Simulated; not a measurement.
# Mo2Te2Ti2, r2SCAN with spin-orbit coupling: a self-consistent calculation at fixed positions

Program: an electronic-structure code (development build), plane waves with its own PAW datasets. The cell is a known structure type with other elements put in, at an estimated volume. It was generated, and needn't be a real material.

## Input

Lengths are in Å, energies in eV and positions fractional. Keys for the starting density, mixing and convergence are left out.

```yaml
crystal:
  lattice:
    - [5.430731, 0.0, 0.0]
    - [0.0, 5.232693, 0.0]
    - [0.0, 0.0, 9.159491]
  atoms:
    - { symbol: Mo, position: [0.0, 0.0, 0.5498] }
    - { symbol: Mo, position: [0.5, 0.5, 0.4502] }
    - { symbol: Te, position: [0.0, 0.0, 0.0127] }
    - { symbol: Te, position: [0.5, 0.5, 0.9873] }
    - { symbol: Ti, position: [0.0, 0.5, 0.2725] }
    - { symbol: Ti, position: [0.5, 0.0, 0.7275] }
kpoints:
  mp_grid: { grid: [4, 4, 2], shift: [0.5, 0.5, 0.0] }
magnetization:
  noncollinear: true
  spin_orbit: true
scf:
  occupations: { method: cold, width: 0.0344 }
hamiltonian:
  pseudopotentials: { kind: paw_fr }
  xc: r2scan
basis:
  ecutwfc: 500
```

## Result

- Free energy: -28882.3693 eV per cell, -4813.7282 eV per atom (its zero depends on the PAW datasets)
- Energy extrapolated to zero smearing: -28882.3701 eV per cell
- Valence electrons: 84
- k-points at the start of the run: 8
- Spin: spinor wavefunctions, with every site's spin moment under 0.01 μB

Electrons near each atom are the smooth valence density's integral over a sphere (radii in Å: Mo 1.40, Te 1.40, Ti 1.40). The spheres may overlap, only waves up to 11 Å⁻¹ are summed, and the values aren't ionic charges.

| Atom | Electrons |
|---|---|
| Mo 1 | 11.98 |
| Mo 2 | 11.98 |
| Te 3 | 13.87 |
| Te 4 | 13.87 |
| Ti 5 | 10.23 |
| Ti 6 | 10.23 |

Long-wave Fourier components of the smooth valence density, as its integral over the cell times exp(-iG·r), in electrons:

| h k l | d, Å | Re | Im |
|---|---|---|---|
| 0 0 1 | 9.159 | 1.91 | 0.00 |
| 1 0 1 | 4.671 | 0.00 | -13.8 |
| 1 0 -1 | 4.671 | 0.00 | 13.8 |
| 0 0 2 | 4.580 | 24.0 | 0.00 |
| 0 1 1 | 4.543 | 0.00 | 22.6 |
| 0 1 -1 | 4.543 | 0.00 | -22.6 |
| 1 1 0 | 3.768 | 24.0 | 0.00 |
| 1 -1 0 | 3.768 | 24.0 | 0.00 |
| 1 0 2 | 3.501 | 0.00 | -8.86 |
| 1 0 -2 | 3.501 | 0.00 | 8.86 |
| 1 1 1 | 3.485 | 6.80 | 0.00 |
| 1 1 -1 | 3.485 | 6.80 | 0.00 |
| 1 -1 1 | 3.485 | 6.80 | 0.00 |
| 1 -1 -1 | 3.485 | 6.80 | 0.00 |

A later search on this cell and these settings reached a lower state, so the state above isn't the ground state.
